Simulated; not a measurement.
# Ru2O4, a composed functional: a self-consistent calculation at fixed positions

Program: an electronic-structure code (development build), plane waves with its own PAW datasets. The cell is a known structure type with other elements put in, at an estimated volume. It was generated, and needn't be a real material.

## Input

Lengths are in Å, energies in eV and positions fractional. Keys for the starting density, mixing and convergence are left out.

```yaml
crystal:
  lattice:
    - [4.470948, 0.0, 0.0]
    - [0.0, 4.470948, 0.0]
    - [0.0, 0.0, 3.12667669]
  atoms:
    - { symbol: Ru, position: [0.0, 0.0, 0.0] }
    - { symbol: Ru, position: [0.5, 0.5, 0.5] }
    - { symbol: O, position: [0.3077, 0.3077, 0.0] }
    - { symbol: O, position: [0.1923, 0.8077, 0.5] }
    - { symbol: O, position: [0.6923, 0.6923, 0.0] }
    - { symbol: O, position: [0.8077, 0.1923, 0.5] }
kpoints:
  mp_grid: { grid: [4, 4, 6], shift: [0.0, 0.0, 0.0] }
magnetization:
  spin_polarized: false
scf:
  occupations: { method: methfessel_paxton, width: 0.0218 }
  lower_state_search: "off"
hamiltonian:
  pseudopotentials: { kind: paw }
  xc: { exchange: rpbe, correlation: lyp }
basis:
  ecutwfc: 420
```

## Result

- Free energy: -14042.7680 eV per cell, -2340.4613 eV per atom (its zero depends on the PAW datasets)
- Energy extrapolated to zero smearing: -14042.7678 eV per cell
- Valence electrons: 56
- k-points at the start of the run: 24
- Spin: not polarised

Electrons near each atom are the smooth valence density's integral over a sphere (radii in Å: Ru 1.40, O 0.95). The spheres may overlap, only waves up to 11 Å⁻¹ are summed, and the values aren't ionic charges.

| Atom | Electrons |
|---|---|
| Ru 1 | 15.85 |
| Ru 2 | 15.85 |
| O 3 | 5.77 |
| O 4 | 5.77 |
| O 5 | 5.77 |
| O 6 | 5.77 |

Long-wave Fourier components of the smooth valence density, as its integral over the cell times exp(-iG·r), in electrons:

| h k l | d, Å | Re | Im |
|---|---|---|---|
| 1 1 0 | 3.161 | 22.1 | 0.00 |
| 1 -1 0 | 3.161 | 22.1 | 0.00 |
| 0 1 1 | 2.562 | 10.7 | 0.00 |
| 0 1 -1 | 2.562 | 10.7 | 0.00 |
| 1 0 1 | 2.562 | 10.7 | 0.00 |
| 1 0 -1 | 2.562 | 10.7 | 0.00 |
| 0 2 0 | 2.236 | 3.43 | 0.00 |
| 2 0 0 | 2.236 | 3.43 | 0.00 |
| 1 1 1 | 2.223 | -11.9 | 0.00 |
| 1 1 -1 | 2.223 | -11.9 | 0.00 |
| 1 -1 1 | 2.223 | 11.9 | 0.00 |
| 1 -1 -1 | 2.223 | 11.9 | 0.00 |
| 1 2 0 | 2.000 | 7.60 | 0.00 |
| 1 -2 0 | 2.000 | -7.60 | 0.00 |

This state isn't known to be the ground state.
